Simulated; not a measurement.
# Mg2Ti2O6, r2SCAN: a self-consistent calculation at fixed positions

Program: an electronic-structure code (development build), plane waves with its own PAW datasets. The cell matches entry 9010587 of the Crystallography Open Database, at 1.026 times its volume per atom.

## Input

Lengths are in Å, energies in eV and positions fractional. Keys for the starting density, mixing and convergence are left out.

```yaml
crystal:
  lattice:
    - [2.54976992, 1.47210677, 4.67373275]
    - [-2.54976992, 1.47210677, 4.67373275]
    - [0.0, -2.94422362, 4.67373275]
  atoms:
    - { symbol: Mg, position: [0.35986, 0.35986, 0.35986] }
    - { symbol: Mg, position: [0.64014, 0.64014, 0.64014] }
    - { symbol: Ti, position: [0.1459, 0.1459, 0.1459] }
    - { symbol: Ti, position: [0.8541, 0.8541, 0.8541] }
    - { symbol: O, position: [0.5649, 0.94801, 0.22434] }
    - { symbol: O, position: [0.22434, 0.5649, 0.94801] }
    - { symbol: O, position: [0.94801, 0.22434, 0.5649] }
    - { symbol: O, position: [0.4351, 0.05199, 0.77566] }
    - { symbol: O, position: [0.77566, 0.4351, 0.05199] }
    - { symbol: O, position: [0.05199, 0.77566, 0.4351] }
kpoints:
  mp_grid: { grid: [4, 4, 4], shift: [0.5, 0.5, 0.5] }
magnetization:
  spin_polarized: false
scf:
  occupations: { method: gaussian, width: 0.2089 }
  lower_state_search: "off"
hamiltonian:
  pseudopotentials: { kind: paw }
  xc: r2scan
basis:
  ecutwfc: 500
```

## Result

- Free energy: -12289.8026 eV per cell, -1228.9803 eV per atom (its zero depends on the PAW datasets)
- Energy extrapolated to zero smearing: -12289.8026 eV per cell
- Valence electrons: 80
- k-points at the start of the run: 12
- Spin: not polarised

Electrons near each atom are the smooth valence density's integral over a sphere (radii in Å: Mg 1.40, Ti 1.40, O 0.95). The spheres may overlap, only waves up to 11 Å⁻¹ are summed, and the values aren't ionic charges.

| Atom | Electrons |
|---|---|
| Mg 1 | 9.48 |
| Mg 2 | 9.48 |
| Ti 3 | 11.93 |
| Ti 4 | 11.93 |
| O 5 | 5.80 |
| O 6 | 5.80 |
| O 7 | 5.80 |
| O 8 | 5.80 |
| O 9 | 5.80 |
| O 10 | 5.80 |

Long-wave Fourier components of the smooth valence density, as its integral over the cell times exp(-iG·r), in electrons:

| h k l | d, Å | Re | Im |
|---|---|---|---|
| 1 1 1 | 4.674 | -5.16 | 0.00 |
| 0 0 1 | 4.212 | 2.51 | 0.00 |
| 0 1 0 | 4.212 | 2.51 | 0.00 |
| 1 0 0 | 4.212 | 2.51 | 0.00 |
| 1 0 1 | 3.737 | -10.0 | 0.00 |
| 1 1 0 | 3.737 | -10.0 | 0.00 |
| 0 1 1 | 3.737 | -10.0 | 0.00 |
| 1 1 2 | 2.746 | -22.0 | 0.00 |
| 2 1 1 | 2.746 | -22.0 | 0.00 |
| 1 2 1 | 2.746 | -22.0 | 0.00 |
| 0 1 -1 | 2.550 | 13.9 | 0.00 |
| 1 0 -1 | 2.550 | 13.9 | 0.00 |
| 1 -1 0 | 2.550 | 13.9 | 0.00 |
| 1 2 2 | 2.367 | 1.31 | 0.00 |

This state isn't known to be the ground state.
